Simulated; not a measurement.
# Au2Sb2Rb4, PBE: a self-consistent calculation at fixed positions

Program: an electronic-structure code (development build), plane waves with its own PAW datasets. The cell is a known structure type with other elements put in, at an estimated volume. It was generated, and needn't be a real material.

## Input

Lengths are in Å, energies in eV and positions fractional. Keys for the starting density, mixing and convergence are left out.

```yaml
crystal:
  lattice:
    - [5.225532, 3.948381, 0.0]
    - [5.225532, -3.948381, 0.0]
    - [0.0, 0.0, -6.586508]
  atoms:
    - { symbol: Au, position: [0.5, 0.5, 0.0] }
    - { symbol: Au, position: [0.5, 0.5, 0.5] }
    - { symbol: Sb, position: [0.25211, 0.74789, 0.75] }
    - { symbol: Sb, position: [0.74789, 0.25211, 0.25] }
    - { symbol: Rb, position: [0.68271, 0.97299, 0.75] }
    - { symbol: Rb, position: [0.31729, 0.02701, 0.25] }
    - { symbol: Rb, position: [0.97299, 0.68271, 0.25] }
    - { symbol: Rb, position: [0.02701, 0.31729, 0.75] }
kpoints:
  mp_grid: { grid: [3, 3, 3], shift: [0.0, 0.0, 0.5] }
magnetization:
  spin_polarized: false
scf:
  occupations: { method: cold, width: 0.2776 }
  lower_state_search: "off"
hamiltonian:
  pseudopotentials: { kind: paw }
  xc: pbe
basis:
  ecutwfc: 420
```

## Result

- Free energy: -52340.4636 eV per cell, -6542.5579 eV per atom (its zero depends on the PAW datasets)
- Energy extrapolated to zero smearing: -52340.4636 eV per cell
- Valence electrons: 104
- k-points at the start of the run: 8
- Spin: not polarised

Electrons near each atom are the smooth valence density's integral over a sphere (radii in Å: Au 1.40, Sb 1.40, Rb 1.40). The spheres may overlap, only waves up to 11 Å⁻¹ are summed, and the values aren't ionic charges.

| Atom | Electrons |
|---|---|
| Au 1 | 17.93 |
| Au 2 | 17.93 |
| Sb 3 | 13.32 |
| Sb 4 | 13.32 |
| Rb 5 | 7.47 |
| Rb 6 | 7.47 |
| Rb 7 | 7.47 |
| Rb 8 | 7.47 |

Long-wave Fourier components of the smooth valence density, as its integral over the cell times exp(-iG·r), in electrons:

| h k l | d, Å | Re | Im |
|---|---|---|---|
| 1 0 0 | 6.301 | -25.9 | 0.00 |
| 0 1 0 | 6.301 | -25.9 | 0.00 |
| 1 1 0 | 5.226 | 42.3 | 0.00 |
| 0 1 1 | 4.553 | -14.4 | 0.00 |
| 0 1 -1 | 4.553 | 14.4 | 0.00 |
| 1 0 1 | 4.553 | 14.4 | 0.00 |
| 1 0 -1 | 4.553 | -14.4 | 0.00 |
| 1 -1 0 | 3.948 | 1.09 | 0.00 |
| 1 -1 1 | 3.386 | -18.9 | 0.00 |
| 1 -1 -1 | 3.386 | 18.9 | 0.00 |
| 0 0 2 | 3.293 | -12.6 | 0.00 |
| 2 1 0 | 3.187 | -35.7 | 0.00 |
| 1 2 0 | 3.187 | -35.7 | 0.00 |
| 2 0 0 | 3.150 | 8.48 | 0.00 |

This state isn't known to be the ground state.
